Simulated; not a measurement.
# Tl4S4, HSE06: a self-consistent calculation at fixed positions

Program: an electronic-structure code (development build), plane waves with its own PAW datasets. The cell is a known structure type with other elements put in, then strained and with its atoms displaced. It was generated, and needn't be a real material.

## Input

Lengths are in Å, energies in eV and positions fractional. Keys for the starting density, mixing and convergence are left out.

```yaml
crystal:
  lattice:
    - [2.088767, 3.719005, 0.060341]
    - [-1.90094, 3.610563, 0.0539]
    - [0.022967, 0.235201, 14.558697]
  atoms:
    - { symbol: Tl, position: [0.339622, 0.335609, 0.10222] }
    - { symbol: Tl, position: [0.680803, 0.66171, 0.594186] }
    - { symbol: Tl, position: [0.313077, 0.375023, 0.399395] }
    - { symbol: Tl, position: [0.661187, 0.669724, 0.892202] }
    - { symbol: S, position: [0.96171, 0.056646, 0.996701] }
    - { symbol: S, position: [0.00629, 0.006717, 0.507391] }
    - { symbol: S, position: [0.654004, 0.681339, 0.25472] }
    - { symbol: S, position: [0.314011, 0.333968, 0.751144] }
kpoints:
  mp_grid: { grid: [3, 3, 1], shift: [0, 0, 0] }
magnetization:
  spin_polarized: false
scf:
  occupations: { method: fermi_dirac, width: 0.0764 }
hamiltonian:
  pseudopotentials: { kind: paw }
  xc: hse06
basis:
  ecutwfc: 420
```

## Result

The hybrid ran on the mesh above. Its free energy and density were then corrected to a 5×5×2 mesh, by adding the change that a PBE run showed between the two meshes.

- Free energy: -49400.1246 eV per cell, -6175.0156 eV per atom (its zero depends on the PAW datasets)
- Valence electrons: 76
- k-points at the start of the run: 5
- Spin: not polarised

Electrons near each atom are the smooth valence density's integral over a sphere (radii in Å: Tl 1.40, S 1.32). The spheres may overlap, only waves up to 11 Å⁻¹ are summed, and the values aren't ionic charges.

| Atom | Electrons |
|---|---|
| Tl 1 | 11.15 |
| Tl 2 | 11.20 |
| Tl 3 | 11.15 |
| Tl 4 | 11.14 |
| S 5 | 5.27 |
| S 6 | 5.32 |
| S 7 | 5.02 |
| S 8 | 5.02 |

Long-wave Fourier components of the smooth valence density, as its integral over the cell times exp(-iG·r), in electrons:

| h k l | d, Å | Re | Im |
|---|---|---|---|
| 0 0 1 | 14.553 | -0.83 | 0.32 |
| 0 0 2 | 7.277 | 13.1 | 0.63 |
| 0 0 3 | 4.851 | -2.30 | 0.76 |
| 1 1 0 | 3.659 | -12.3 | 0.00 |
| 0 0 4 | 3.638 | -13.1 | -2.90 |
| 1 0 0 | 3.580 | -11.7 | 0.21 |
| 1 1 1 | 3.576 | 11.6 | -1.16 |
| 1 1 -1 | 3.523 | -11.1 | 0.83 |
| 1 0 1 | 3.491 | -12.4 | 1.24 |
| 1 0 -1 | 3.463 | 9.43 | -0.03 |
| 0 1 0 | 3.425 | -14.1 | 0.10 |
| 0 1 1 | 3.344 | -8.00 | -1.19 |
| 0 1 -1 | 3.325 | 11.0 | -3.06 |
| 1 1 2 | 3.312 | 5.72 | 0.34 |

This state isn't known to be the ground state.
